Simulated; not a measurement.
# Br6SnRb2, r2SCAN: a self-consistent calculation at fixed positions

Program: an electronic-structure code (development build), plane waves with its own PAW datasets. The cell is a known structure type with other elements put in, at an estimated volume, with no exact symmetry. It was generated, and needn't be a real material.

## Input

Lengths are in Å, energies in eV and positions fractional. Keys for the starting density, mixing and convergence are left out.

```yaml
crystal:
  lattice:
    - [0.12841891, 5.23728901, 5.12428227]
    - [5.37679681, 0.04739002, 5.20531216]
    - [5.20379941, 5.14532051, 0.22038741]
  atoms:
    - { symbol: Br, position: [0.744243, 0.224025, 0.266175] }
    - { symbol: Br, position: [0.319088, 0.712638, 0.228926] }
    - { symbol: Br, position: [0.232599, 0.729242, 0.752083] }
    - { symbol: Br, position: [0.77349, 0.242276, 0.695248] }
    - { symbol: Br, position: [0.231519, 0.204996, 0.804781] }
    - { symbol: Br, position: [0.735295, 0.779823, 0.248152] }
    - { symbol: Sn, position: [0.510761, 0.509275, 0.471145] }
    - { symbol: Rb, position: [0.301201, 0.25063, 0.266906] }
    - { symbol: Rb, position: [0.754617, 0.781154, 0.720149] }
kpoints:
  mp_grid: { grid: [3, 3, 3], shift: [0.0, 0.5, 0.5] }
magnetization:
  spin_polarized: false
scf:
  occupations: { method: fermi_dirac }
  lower_state_search: "off"
hamiltonian:
  pseudopotentials: { kind: paw }
  xc: r2scan
basis:
  ecutwfc: 500
```

## Result

- Free energy: -29362.5182 eV per cell, -3262.5020 eV per atom (its zero depends on the PAW datasets)
- Energy extrapolated to zero smearing: -29362.5182 eV per cell
- Valence electrons: 74
- k-points at the start of the run: 14
- Spin: not polarised

Electrons near each atom are the smooth valence density's integral over a sphere (radii in Å: Br 1.40, Sn 1.40, Rb 1.40). The spheres may overlap, only waves up to 11 Å⁻¹ are summed, and the values aren't ionic charges.

| Atom | Electrons |
|---|---|
| Br 1 | 6.18 |
| Br 2 | 6.32 |
| Br 3 | 6.13 |
| Br 4 | 6.15 |
| Br 5 | 6.09 |
| Br 6 | 6.17 |
| Sn 7 | 12.40 |
| Rb 8 | 7.47 |
| Rb 9 | 7.47 |

Long-wave Fourier components of the smooth valence density, as the integral over the cell of the density times exp(-iG·r), in electrons:

| h k l | d, Å | Re | Im |
|---|---|---|---|
| 1 1 1 | 6.098 | -10.7 | -1.62 |
| 0 1 0 | 6.020 | -8.55 | 0.37 |
| 1 0 0 | 5.896 | -14.6 | 1.63 |
| 0 0 1 | 5.755 | -13.1 | -2.60 |
| 0 1 1 | 5.219 | 7.53 | 3.85 |
| 1 0 1 | 5.166 | 9.27 | 3.00 |
| 1 1 0 | 5.047 | 8.60 | 1.34 |
| 1 2 1 | 3.740 | 11.6 | -4.42 |
| 1 -1 0 | 3.690 | 12.2 | 3.37 |
| 2 1 1 | 3.661 | 10.6 | -1.41 |
| 1 1 2 | 3.654 | 11.3 | -4.30 |
| 0 1 -1 | 3.561 | 11.7 | -2.85 |
| 1 0 -1 | 3.526 | 10.4 | -11.1 |
| 0 2 1 | 3.188 | -7.35 | -0.83 |

This state isn't known to be the ground state.
